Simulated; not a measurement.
# Cu2Ga2S4Cr, PBE: a self-consistent calculation at fixed positions

Program: an electronic-structure code (development build), plane waves with its own PAW datasets. The cell is a crystal's, with a point defect. It was generated, and needn't be a real material.

## Input

Lengths are in Å, energies in eV and positions fractional. Keys for the starting density, mixing and convergence are left out.

```yaml
crystal:
  lattice:
    - [-0.174747, 5.435538, -0.056208]
    - [5.277171, -0.174747, -0.179883]
    - [2.727386, 2.685445, -5.73614]
  atoms:
    - { symbol: Cu, position: [0.97572, 0.979487, 0.037681] }
    - { symbol: Cu, position: [0.721682, 0.215859, 0.510168] }
    - { symbol: Ga, position: [0.495207, 0.506802, 0.984921] }
    - { symbol: Ga, position: [0.252459, 0.732801, 0.515241] }
    - { symbol: S, position: [0.369231, 0.414499, 0.748081] }
    - { symbol: S, position: [0.600822, 0.141249, 0.267369] }
    - { symbol: S, position: [0.894019, 0.866677, 0.738184] }
    - { symbol: S, position: [0.125772, 0.588535, 0.250133] }
    - { symbol: Cr, position: [0.87135, 0.792684, 0.470504] }
kpoints:
  mp_grid: { grid: [4, 4, 3], shift: [0.5, 0.5, 0.0] }
magnetization:
  spin_polarized: false
scf:
  occupations: { method: fermi_dirac }
  lower_state_search: "off"
hamiltonian:
  pseudopotentials: { kind: paw }
  xc: pbe
basis:
  ecutwfc: 420
```

## Result

- Free energy: -27801.4630 eV per cell, -3089.0514 eV per atom (its zero depends on the PAW datasets)
- Energy extrapolated to zero smearing: -27801.3104 eV per cell
- Valence electrons: 102
- k-points at the start of the run: 24
- Spin: not polarised

Electrons near each atom are the smooth valence density's integral over a sphere (radii in Å: Cu 1.40, Ga 1.40, S 1.32, Cr 1.40). The spheres may overlap, only waves up to 11 Å⁻¹ are summed, and the values aren't ionic charges.

| Atom | Electrons |
|---|---|
| Cu 1 | 18.44 |
| Cu 2 | 18.74 |
| Ga 3 | 12.32 |
| Ga 4 | 12.68 |
| S 5 | 5.57 |
| S 6 | 5.50 |
| S 7 | 5.69 |
| S 8 | 5.51 |
| Cr 9 | 13.93 |

Long-wave Fourier components of the smooth valence density, as its integral over the cell times exp(-iG·r), in electrons:

| h k l | d, Å | Re | Im |
|---|---|---|---|
| 0 0 1 | 5.608 | -13.5 | -3.13 |
| 1 0 1 | 4.930 | 2.72 | -18.2 |
| 0 1 1 | 4.889 | -0.07 | -8.15 |
| 1 0 0 | 4.840 | 10.9 | 15.4 |
| 0 1 0 | 4.645 | 9.58 | 8.20 |
| 1 -1 0 | 3.908 | 9.55 | -1.92 |
| 1 1 1 | 3.658 | 7.73 | -10.4 |
| 1 -1 -1 | 3.256 | 41.2 | -1.31 |
| 1 -1 1 | 3.159 | 38.0 | 9.05 |
| 1 1 2 | 3.154 | 39.5 | -3.33 |
| 0 1 2 | 3.148 | 7.96 | -2.02 |
| 1 0 2 | 3.113 | 6.06 | 7.84 |
| 1 0 -1 | 3.045 | -0.40 | -5.34 |
| 1 1 0 | 2.980 | 40.5 | 28.6 |

This state isn't known to be the ground state.
